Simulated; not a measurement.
# Re4Ga4, a composed functional: a self-consistent calculation at fixed positions

Program: an electronic-structure code (development build), plane waves with its own PAW datasets. The cell is a known structure type with other elements put in, at an estimated volume. It was generated, and needn't be a real material.

## Input

Lengths are in Å, energies in eV and positions fractional. Keys for the starting density, mixing and convergence are left out.

```yaml
crystal:
  lattice:
    - [4.974195, 0.0, 0.0]
    - [0.0, 4.974195, 0.0]
    - [0.0, 0.0, 4.974195]
  atoms:
    - { symbol: Re, position: [0.14, 0.14, 0.14] }
    - { symbol: Re, position: [0.36, 0.86, 0.64] }
    - { symbol: Re, position: [0.64, 0.36, 0.86] }
    - { symbol: Re, position: [0.86, 0.64, 0.36] }
    - { symbol: Ga, position: [0.84, 0.84, 0.84] }
    - { symbol: Ga, position: [0.66, 0.16, 0.34] }
    - { symbol: Ga, position: [0.34, 0.66, 0.16] }
    - { symbol: Ga, position: [0.16, 0.34, 0.66] }
kpoints:
  mp_grid: { grid: [4, 4, 4], shift: [0.5, 0.5, 0.5] }
magnetization:
  spin_polarized: false
scf:
  occupations: { method: fermi_dirac }
  lower_state_search: "off"
hamiltonian:
  pseudopotentials: { kind: paw }
  xc:
    exchange: { pbe: { weight: 1.0, kappa: 0.713, mu: 0.2039 } }
    correlation: pbesol
basis:
  ecutwfc: 420
```

## Result

- Free energy: -58548.0022 eV per cell, -7318.5003 eV per atom (its zero depends on the PAW datasets)
- Energy extrapolated to zero smearing: -58547.8856 eV per cell
- Valence electrons: 112
- k-points at the start of the run: 4
- Spin: not polarised

Electrons near each atom are the smooth valence density's integral over a sphere (radii in Å: Re 1.40, Ga 1.40). The spheres may overlap, only waves up to 11 Å⁻¹ are summed, and the values aren't ionic charges.

| Atom | Electrons |
|---|---|
| Re 1 | 13.59 |
| Re 2 | 13.59 |
| Re 3 | 13.59 |
| Re 4 | 13.59 |
| Ga 5 | 12.58 |
| Ga 6 | 12.58 |
| Ga 7 | 12.58 |
| Ga 8 | 12.58 |

Long-wave Fourier components of the smooth valence density, as its integral over the cell times exp(-iG·r), in electrons:

| h k l | d, Å | Re | Im |
|---|---|---|---|
| 0 1 1 | 3.517 | 0.00 | -0.95 |
| 0 1 -1 | 3.517 | 0.00 | -0.95 |
| 1 0 1 | 3.517 | 0.00 | -0.95 |
| 1 0 -1 | 3.517 | 0.00 | 0.95 |
| 1 1 0 | 3.517 | 0.00 | -0.95 |
| 1 -1 0 | 3.517 | 0.00 | -0.95 |
| 1 1 1 | 2.872 | 13.6 | -7.07 |
| 1 1 -1 | 2.872 | 13.6 | 7.07 |
| 1 -1 1 | 2.872 | 13.6 | 7.07 |
| 1 -1 -1 | 2.872 | 13.6 | -7.07 |
| 0 0 2 | 2.487 | -18.6 | 0.00 |
| 0 2 0 | 2.487 | -18.6 | 0.00 |
| 2 0 0 | 2.487 | -18.6 | 0.00 |
| 0 1 2 | 2.224 | 0.00 | 0.96 |

This state isn't known to be the ground state.
